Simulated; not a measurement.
# Ge2Ti2Gd2, PBE: a self-consistent calculation at fixed positions

Program: an electronic-structure code (development build), plane waves with its own PAW datasets. The cell is strained, with displaced atoms. It was generated, and needn't be a real material.

## Input

Lengths are in Å, energies in eV and positions fractional. Keys for the starting density, mixing and convergence are left out.

```yaml
crystal:
  lattice:
    - [0.024808, 3.99494, 0.023862]
    - [4.102253, 0.024808, 0.044769]
    - [1.978431, 1.964515, -7.738803]
  atoms:
    - { symbol: Ge, position: [0.122635, 0.120144, 0.749806] }
    - { symbol: Ge, position: [0.841426, 0.832229, 0.272993] }
    - { symbol: Ti, position: [0.508425, 0.016553, 0.991354] }
    - { symbol: Ti, position: [0.012111, 0.474489, 0.001264] }
    - { symbol: Gd, position: [0.305812, 0.32737, 0.372948] }
    - { symbol: Gd, position: [0.671184, 0.733704, 0.624835] }
kpoints:
  mp_grid: { grid: [5, 5, 3], shift: [0.0, 0.0, 0.0] }
magnetization:
  spin_polarized: false
scf:
  occupations: { method: fermi_dirac }
  lower_state_search: "off"
hamiltonian:
  pseudopotentials: { kind: paw }
  xc: pbe
basis:
  ecutwfc: 420
```

## Result

- Free energy: -32242.7471 eV per cell, -5373.7912 eV per atom (its zero depends on the PAW datasets)
- Energy extrapolated to zero smearing: -32241.8854 eV per cell
- Valence electrons: 88
- k-points at the start of the run: 38
- Spin: not polarised

Electrons near each atom are the smooth valence density's integral over a sphere (radii in Å: Ge 1.40, Ti 1.40, Gd 1.40). The spheres may overlap, only waves up to 11 Å⁻¹ are summed, and the values aren't ionic charges.

| Atom | Electrons |
|---|---|
| Ge 1 | 13.16 |
| Ge 2 | 13.12 |
| Ti 3 | 10.79 |
| Ti 4 | 10.77 |
| Gd 5 | 15.92 |
| Gd 6 | 15.95 |

Long-wave Fourier components of the smooth valence density, as its integral over the cell times exp(-iG·r), in electrons:

| h k l | d, Å | Re | Im |
|---|---|---|---|
| 0 0 1 | 7.771 | -2.89 | 0.49 |
| 0 1 0 | 3.987 | 6.36 | 1.18 |
| 0 1 1 | 3.944 | 4.45 | 1.75 |
| 0 0 2 | 3.886 | -4.71 | 4.00 |
| 1 0 0 | 3.880 | 3.48 | 0.64 |
| 1 0 1 | 3.858 | 6.83 | -0.81 |
| 0 1 -1 | 3.250 | 2.96 | -10.2 |
| 0 1 2 | 3.182 | 6.32 | -4.94 |
| 1 0 -1 | 3.181 | 4.47 | -1.37 |
| 1 0 2 | 3.146 | 5.14 | 1.08 |
| 1 1 1 | 2.879 | 24.6 | 1.49 |
| 1 -1 0 | 2.845 | 24.4 | 5.76 |
| 1 1 0 | 2.721 | -31.5 | 1.14 |
| 1 1 2 | 2.679 | -24.1 | 1.30 |

This state isn't known to be the ground state.
